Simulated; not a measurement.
# Nd2Sb4Pb2, PBE: a self-consistent calculation at fixed positions

Program: an electronic-structure code (development build), plane waves with its own PAW datasets. The cell is a known structure type with other elements put in, at an estimated volume. It was generated, and needn't be a real material.

## Input

Lengths are in Å, energies in eV and positions fractional. Keys for the starting density, mixing and convergence are left out.

```yaml
crystal:
  lattice:
    - [4.480204, 0.0, 0.0]
    - [0.0, 4.480204, 0.0]
    - [0.0, 0.0, 10.514875]
  atoms:
    - { symbol: Nd, position: [0.25, 0.25, 0.2518] }
    - { symbol: Nd, position: [0.75, 0.75, 0.7482] }
    - { symbol: Sb, position: [0.25, 0.25, 0.6561] }
    - { symbol: Sb, position: [0.75, 0.75, 0.3439] }
    - { symbol: Sb, position: [0.75, 0.25, 0.5] }
    - { symbol: Sb, position: [0.25, 0.75, 0.5] }
    - { symbol: Pb, position: [0.75, 0.25, 0.0] }
    - { symbol: Pb, position: [0.25, 0.75, 0.0] }
kpoints:
  mp_grid: { grid: [4, 4, 2], shift: [0.0, 0.0, 0.5] }
magnetization:
  spin_polarized: false
scf:
  occupations: { method: fermi_dirac }
  lower_state_search: "off"
hamiltonian:
  pseudopotentials: { kind: paw }
  xc: pbe
basis:
  ecutwfc: 420
```

## Result

- Free energy: -64408.2480 eV per cell, -8051.0310 eV per atom (its zero depends on the PAW datasets)
- Energy extrapolated to zero smearing: -64407.6233 eV per cell
- Valence electrons: 116
- k-points at the start of the run: 6
- Spin: not polarised

Electrons near each atom are the smooth valence density's integral over a sphere (radii in Å: Nd 1.40, Sb 1.40, Pb 1.40). The spheres may overlap, only waves up to 11 Å⁻¹ are summed, and the values aren't ionic charges.

| Atom | Electrons |
|---|---|
| Nd 1 | 11.56 |
| Nd 2 | 11.56 |
| Sb 3 | 13.33 |
| Sb 4 | 13.33 |
| Sb 5 | 13.38 |
| Sb 6 | 13.38 |
| Pb 7 | 12.07 |
| Pb 8 | 12.07 |

Long-wave Fourier components of the smooth valence density, as its integral over the cell times exp(-iG·r), in electrons:

| h k l | d, Å | Re | Im |
|---|---|---|---|
| 0 0 1 | 10.515 | -18.2 | 0.00 |
| 0 0 2 | 5.257 | 16.3 | 0.00 |
| 0 1 1 | 4.122 | 0.35 | 0.00 |
| 0 1 -1 | 4.122 | -0.35 | 0.00 |
| 1 0 1 | 4.122 | 0.35 | 0.00 |
| 1 0 -1 | 4.122 | -0.35 | 0.00 |
| 0 0 3 | 3.505 | 17.4 | 0.00 |
| 0 1 2 | 3.410 | -17.6 | 0.00 |
| 0 1 -2 | 3.410 | 17.6 | 0.00 |
| 1 0 2 | 3.410 | -17.6 | 0.00 |
| 1 0 -2 | 3.410 | 17.6 | 0.00 |
| 1 1 0 | 3.168 | 1.91 | 0.00 |
| 1 -1 0 | 3.168 | -1.91 | 0.00 |
| 1 1 1 | 3.033 | 7.41 | 0.00 |

This state isn't known to be the ground state.
